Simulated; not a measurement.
# SrSi2, PBE: a self-consistent calculation at fixed positions

Program: an electronic-structure code (development build), plane waves with its own PAW datasets. The cell is a crystal's, with a point defect. It was generated, and needn't be a real material.

## Input

Lengths are in Å, energies in eV and positions fractional. Keys for the starting density, mixing and convergence are left out.

```yaml
crystal:
  lattice:
    - [-2.603143, 0.002767, 2.610695]
    - [2.606702, -0.000561, 2.614254]
    - [-0.003328, 5.195599, 0.002207]
  atoms:
    - { symbol: Sr, position: [0.998701, 0.983867, 0.49352] }
    - { symbol: Si, position: [0.953781, 0.041798, 0.985095] }
    - { symbol: Si, position: [0.455605, 0.50634, 0.48863] }
kpoints:
  mp_grid: { grid: [5, 5, 4], shift: [0.5, 0.5, 0.0] }
magnetization:
  spin_polarized: false
scf:
  occupations: { method: fermi_dirac, width: 0.0312 }
  lower_state_search: "off"
hamiltonian:
  pseudopotentials: { kind: paw }
  xc: pbe
basis:
  ecutwfc: 420
```

## Result

- Free energy: -4809.7776 eV per cell, -1603.2592 eV per atom (its zero depends on the PAW datasets)
- Energy extrapolated to zero smearing: -4809.7742 eV per cell
- Valence electrons: 18
- k-points at the start of the run: 51
- Spin: not polarised

Electrons near each atom are the smooth valence density's integral over a sphere (radii in Å: Sr 1.40, Si 1.40). The spheres may overlap, only waves up to 11 Å⁻¹ are summed, and the values aren't ionic charges.

| Atom | Electrons |
|---|---|
| Sr 1 | 8.71 |
| Si 2 | 2.85 |
| Si 3 | 3.28 |

Long-wave Fourier components of the smooth valence density, as its integral over the cell times exp(-iG·r), in electrons:

| h k l | d, Å | Re | Im |
|---|---|---|---|
| 0 0 1 | 5.196 | -7.52 | -0.25 |
| 0 1 0 | 3.692 | 5.65 | 0.23 |
| 1 0 0 | 3.687 | 5.73 | 0.03 |
| 0 1 -1 | 3.010 | -2.72 | -0.74 |
| 0 1 1 | 3.009 | -2.62 | -0.79 |
| 1 0 1 | 3.009 | -2.80 | 0.51 |
| 1 0 -1 | 3.005 | -2.70 | 0.57 |
| 1 1 0 | 2.612 | 4.99 | 0.60 |
| 1 -1 0 | 2.605 | 4.88 | 0.22 |
| 0 0 2 | 2.598 | 4.97 | 0.51 |
| 1 1 1 | 2.335 | -3.11 | -0.54 |
| 1 1 -1 | 2.333 | -3.14 | -0.30 |
| 1 -1 1 | 2.330 | -3.18 | 0.18 |
| 1 -1 -1 | 2.327 | -3.14 | 0.42 |

This state isn't known to be the ground state.
